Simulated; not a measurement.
# Ca2Ni2C4, PBEsol: a self-consistent calculation at fixed positions

Program: an electronic-structure code (development build), plane waves with its own PAW datasets. The cell is a known structure type with other elements put in, at an estimated volume. It was generated, and needn't be a real material.

## Input

Lengths are in Å, energies in eV and positions fractional. Keys for the starting density, mixing and convergence are left out.

```yaml
crystal:
  lattice:
    - [3.61952406, 0.0, 0.0]
    - [1.80976203, -4.62225635, 0.0]
    - [0.0, 0.0, -6.20754917]
  atoms:
    - { symbol: Ca, position: [0.4421, 0.1158, 0.25] }
    - { symbol: Ca, position: [0.5579, 0.8842, 0.75] }
    - { symbol: Ni, position: [0.2814, 0.4372, 0.75] }
    - { symbol: Ni, position: [0.7186, 0.5628, 0.25] }
    - { symbol: C, position: [0.1608, 0.6784, 0.4432] }
    - { symbol: C, position: [0.8392, 0.3216, 0.9432] }
    - { symbol: C, position: [0.8392, 0.3216, 0.5568] }
    - { symbol: C, position: [0.1608, 0.6784, 0.0568] }
kpoints:
  mp_grid: { grid: [5, 4, 3], shift: [0.0, 0.5, 0.0] }
magnetization:
  spin_polarized: false
scf:
  occupations: { method: fermi_dirac }
  lower_state_search: "off"
hamiltonian:
  pseudopotentials: { kind: paw }
  xc: pbesol
basis:
  ecutwfc: 420
```

## Result

- Free energy: -16175.1641 eV per cell, -2021.8955 eV per atom (its zero depends on the PAW datasets)
- Energy extrapolated to zero smearing: -16175.1040 eV per cell
- Valence electrons: 72
- k-points at the start of the run: 20
- Spin: not polarised

Electrons near each atom are the smooth valence density's integral over a sphere (radii in Å: Ca 1.40, Ni 1.38, C 1.06). The spheres may overlap, only waves up to 11 Å⁻¹ are summed, and the values aren't ionic charges.

| Atom | Electrons |
|---|---|
| Ca 1 | 8.61 |
| Ca 2 | 8.61 |
| Ni 3 | 17.90 |
| Ni 4 | 17.90 |
| C 5 | 3.32 |
| C 6 | 3.32 |
| C 7 | 3.32 |
| C 8 | 3.32 |

Long-wave Fourier components of the smooth valence density, as its integral over the cell times exp(-iG·r), in electrons:

| h k l | d, Å | Re | Im |
|---|---|---|---|
| 0 1 0 | 4.622 | -23.5 | 0.00 |
| 0 1 1 | 3.707 | 6.10 | 0.00 |
| 0 1 -1 | 3.707 | -6.10 | 0.00 |
| 1 0 0 | 3.370 | -11.6 | 0.00 |
| 1 1 0 | 3.370 | -11.6 | 0.00 |
| 0 0 2 | 3.104 | -32.0 | 0.00 |
| 1 0 1 | 2.962 | 19.9 | 0.00 |
| 1 0 -1 | 2.962 | -19.9 | 0.00 |
| 1 1 1 | 2.962 | -19.9 | 0.00 |
| 1 1 -1 | 2.962 | 19.9 | 0.00 |
| 0 1 2 | 2.577 | 13.5 | 0.00 |
| 0 1 -2 | 2.577 | 13.5 | 0.00 |
| 1 2 0 | 2.346 | 3.03 | 0.00 |
| 1 -1 0 | 2.346 | 3.03 | 0.00 |

This state isn't known to be the ground state.
